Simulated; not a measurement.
# PrNi2Ge2, PBE: a self-consistent calculation at fixed positions

Program: an electronic-structure code (development build), plane waves with its own PAW datasets. The cell is a known structure type with other elements put in, then strained and with its atoms displaced. It was generated, and needn't be a real material.

## Input

Lengths are in Å, energies in eV and positions fractional. Keys for the starting density, mixing and convergence are left out.

```yaml
crystal:
  lattice:
    - [-0.240407, 4.255204, 0.010544]
    - [3.980633, -0.240407, -0.064581]
    - [1.946938, 1.994855, -4.887836]
  atoms:
    - { symbol: Pr, position: [0.045553, 0.04456, 0.987411] }
    - { symbol: Ni, position: [0.795772, 0.352808, 0.460057] }
    - { symbol: Ni, position: [0.182856, 0.678211, 0.533491] }
    - { symbol: Ge, position: [0.368242, 0.363818, 0.251463] }
    - { symbol: Ge, position: [0.584602, 0.665601, 0.676469] }
kpoints:
  mp_grid: { grid: [5, 5, 4], shift: [0.5, 0.5, 0.5] }
magnetization:
  spin_polarized: false
scf:
  occupations: { method: fermi_dirac }
  lower_state_search: "off"
hamiltonian:
  pseudopotentials: { kind: paw }
  xc: pbe
basis:
  ecutwfc: 420
```

## Result

- Free energy: -27205.1319 eV per cell, -5441.0264 eV per atom (its zero depends on the PAW datasets)
- Energy extrapolated to zero smearing: -27204.9161 eV per cell
- Valence electrons: 77
- k-points at the start of the run: 50
- Spin: not polarised

Electrons near each atom are the smooth valence density's integral over a sphere (radii in Å: Pr 1.40, Ni 1.38, Ge 1.40). The spheres may overlap, only waves up to 11 Å⁻¹ are summed, and the values aren't ionic charges.

| Atom | Electrons |
|---|---|
| Pr 1 | 10.50 |
| Ni 2 | 18.22 |
| Ni 3 | 18.24 |
| Ge 4 | 13.21 |
| Ge 5 | 13.63 |

Long-wave Fourier components of the smooth valence density, as its integral over the cell times exp(-iG·r), in electrons:

| h k l | d, Å | Re | Im |
|---|---|---|---|
| 0 0 1 | 4.859 | -27.6 | -1.16 |
| 1 0 0 | 3.884 | 0.85 | -4.03 |
| 1 0 1 | 3.878 | -5.10 | -5.41 |
| 0 1 1 | 3.708 | 2.42 | -4.11 |
| 0 1 0 | 3.627 | -21.0 | 0.64 |
| 1 -1 0 | 3.076 | -2.57 | 0.03 |
| 1 1 1 | 2.737 | 1.15 | 3.02 |
| 1 -1 -1 | 2.630 | 30.2 | 3.28 |
| 1 0 -1 | 2.575 | 4.07 | -3.30 |
| 1 0 2 | 2.570 | 15.8 | 8.90 |
| 1 -1 1 | 2.568 | 19.1 | 0.66 |
| 0 1 2 | 2.547 | 16.5 | 5.08 |
| 0 1 -1 | 2.469 | 35.8 | -8.38 |
| 0 0 2 | 2.429 | 11.8 | -5.18 |

This state isn't known to be the ground state.
